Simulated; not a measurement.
# Si4Nd2, PBE: a self-consistent calculation at fixed positions

Program: an electronic-structure code (development build), plane waves with its own PAW datasets. The cell matches entry 1538992 of the Crystallography Open Database, at 0.980 times its volume per atom.

## Input

Lengths are in Å, energies in eV and positions fractional. Keys for the starting density, mixing and convergence are left out.

```yaml
crystal:
  lattice:
    - [0.0, 4.083496, 0.0]
    - [4.083496, 0.0, 0.0]
    - [2.041748, 2.041748, -6.73464]
  atoms:
    - { symbol: Si, position: [0.416, 0.416, 0.168] }
    - { symbol: Si, position: [0.166, 0.666, 0.668] }
    - { symbol: Si, position: [0.334, 0.834, 0.332] }
    - { symbol: Si, position: [0.584, 0.584, 0.832] }
    - { symbol: Nd, position: [0.0, 0.0, 0.0] }
    - { symbol: Nd, position: [0.75, 0.25, 0.5] }
kpoints:
  mp_grid: { grid: [5, 5, 3], shift: [0.5, 0.5, 0.0] }
magnetization:
  spin_polarized: false
scf:
  occupations: { method: fermi_dirac }
  lower_state_search: "off"
hamiltonian:
  pseudopotentials: { kind: paw }
  xc: pbe
basis:
  ecutwfc: 420
```

## Result

- Free energy: -17206.3413 eV per cell, -2867.7235 eV per atom (its zero depends on the PAW datasets)
- Energy extrapolated to zero smearing: -17205.8494 eV per cell
- Valence electrons: 44
- k-points at the start of the run: 24
- Spin: not polarised

Electrons near each atom are the smooth valence density's integral over a sphere (radii in Å: Si 1.40, Nd 1.40). The spheres may overlap, only waves up to 11 Å⁻¹ are summed, and the values aren't ionic charges.

| Atom | Electrons |
|---|---|
| Si 1 | 3.74 |
| Si 2 | 3.74 |
| Si 3 | 3.74 |
| Si 4 | 3.74 |
| Nd 5 | 11.65 |
| Nd 6 | 11.65 |

Long-wave Fourier components of the smooth valence density, as its integral over the cell times exp(-iG·r), in electrons:

| h k l | d, Å | Re | Im |
|---|---|---|---|
| 0 1 0 | 3.908 | 5.37 | -5.37 |
| 0 1 1 | 3.908 | 5.37 | 5.37 |
| 1 0 0 | 3.908 | 5.37 | 5.37 |
| 1 0 1 | 3.908 | 5.37 | -5.37 |
| 0 0 2 | 3.367 | 11.9 | 0.00 |
| 0 1 2 | 3.021 | 6.57 | -6.57 |
| 0 1 -1 | 3.021 | 6.57 | 6.57 |
| 1 0 2 | 3.021 | 6.57 | 6.57 |
| 1 0 -1 | 3.021 | 6.57 | -6.57 |
| 1 1 0 | 2.654 | 12.3 | 0.00 |
| 1 1 2 | 2.654 | 12.3 | 0.00 |
| 1 -1 1 | 2.654 | 12.3 | 0.00 |
| 1 -1 -1 | 2.654 | 12.3 | 0.00 |
| 0 1 3 | 2.249 | 4.53 | 4.53 |

This state isn't known to be the ground state.
